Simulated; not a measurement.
# Te8Ru4, PBE: a self-consistent calculation at fixed positions

Program: an electronic-structure code (development build), plane waves with its own PAW datasets. The cell is strained, with displaced atoms. It was generated, and needn't be a real material.

## Input

Lengths are in Å, energies in eV and positions fractional. Keys for the starting density, mixing and convergence are left out.

```yaml
crystal:
  lattice:
    - [6.573666, -0.018864, 0.013636]
    - [-0.018864, 6.537894, -0.000613]
    - [0.013636, -0.000613, 6.543514]
  atoms:
    - { symbol: Te, position: [0.382026, 0.39142, 0.365043] }
    - { symbol: Te, position: [0.132001, 0.630581, 0.870502] }
    - { symbol: Te, position: [0.890323, 0.125444, 0.634581] }
    - { symbol: Te, position: [0.617139, 0.868652, 0.136223] }
    - { symbol: Te, position: [0.607776, 0.610815, 0.618995] }
    - { symbol: Te, position: [0.866243, 0.376311, 0.133045] }
    - { symbol: Te, position: [0.129412, 0.883494, 0.375329] }
    - { symbol: Te, position: [0.377575, 0.111451, 0.868735] }
    - { symbol: Ru, position: [0.009471, 0.013278, 0.00687] }
    - { symbol: Ru, position: [0.49774, 0.978367, 0.497245] }
    - { symbol: Ru, position: [0.493904, 0.501722, 0.991163] }
    - { symbol: Ru, position: [0.993362, 0.503976, 0.493721] }
kpoints:
  mp_grid: { grid: [3, 3, 3], shift: [0.0, 0.5, 0.0] }
magnetization:
  spin_polarized: false
scf:
  occupations: { method: fermi_dirac }
  lower_state_search: "off"
hamiltonian:
  pseudopotentials: { kind: paw }
  xc: pbe
basis:
  ecutwfc: 420
```

## Result

- Free energy: -79357.2233 eV per cell, -6613.1019 eV per atom (its zero depends on the PAW datasets)
- Energy extrapolated to zero smearing: -79357.2115 eV per cell
- Valence electrons: 192
- k-points at the start of the run: 14
- Spin: not polarised

Electrons near each atom are the smooth valence density's integral over a sphere (radii in Å: Te 1.40, Ru 1.40). The spheres may overlap, only waves up to 11 Å⁻¹ are summed, and the values aren't ionic charges.

| Atom | Electrons |
|---|---|
| Te 1 | 14.16 |
| Te 2 | 14.11 |
| Te 3 | 14.12 |
| Te 4 | 14.14 |
| Te 5 | 14.21 |
| Te 6 | 14.12 |
| Te 7 | 14.16 |
| Te 8 | 14.14 |
| Ru 9 | 15.15 |
| Ru 10 | 15.17 |
| Ru 11 | 15.20 |
| Ru 12 | 15.11 |

Long-wave Fourier components of the smooth valence density, as its integral over the cell times exp(-iG·r), in electrons:

| h k l | d, Å | Re | Im |
|---|---|---|---|
| 1 0 0 | 6.574 | -2.43 | -3.20 |
| 0 0 1 | 6.543 | -1.05 | -1.52 |
| 0 1 0 | 6.538 | -0.82 | 2.52 |
| 1 -1 0 | 4.649 | 0.19 | 1.97 |
| 1 0 1 | 4.647 | 2.30 | -0.88 |
| 1 0 -1 | 4.628 | -2.32 | -1.34 |
| 0 1 -1 | 4.625 | 0.42 | -3.57 |
| 0 1 1 | 4.625 | 2.11 | -1.92 |
| 1 1 0 | 4.622 | 5.75 | -7.71 |
| 1 -1 1 | 3.795 | 14.0 | -0.47 |
| 1 -1 -1 | 3.784 | 13.7 | -0.48 |
| 1 1 1 | 3.780 | 13.5 | 3.69 |
| 1 1 -1 | 3.770 | 15.0 | -0.33 |
| 2 0 0 | 3.287 | 45.5 | 0.81 |

This state isn't known to be the ground state.
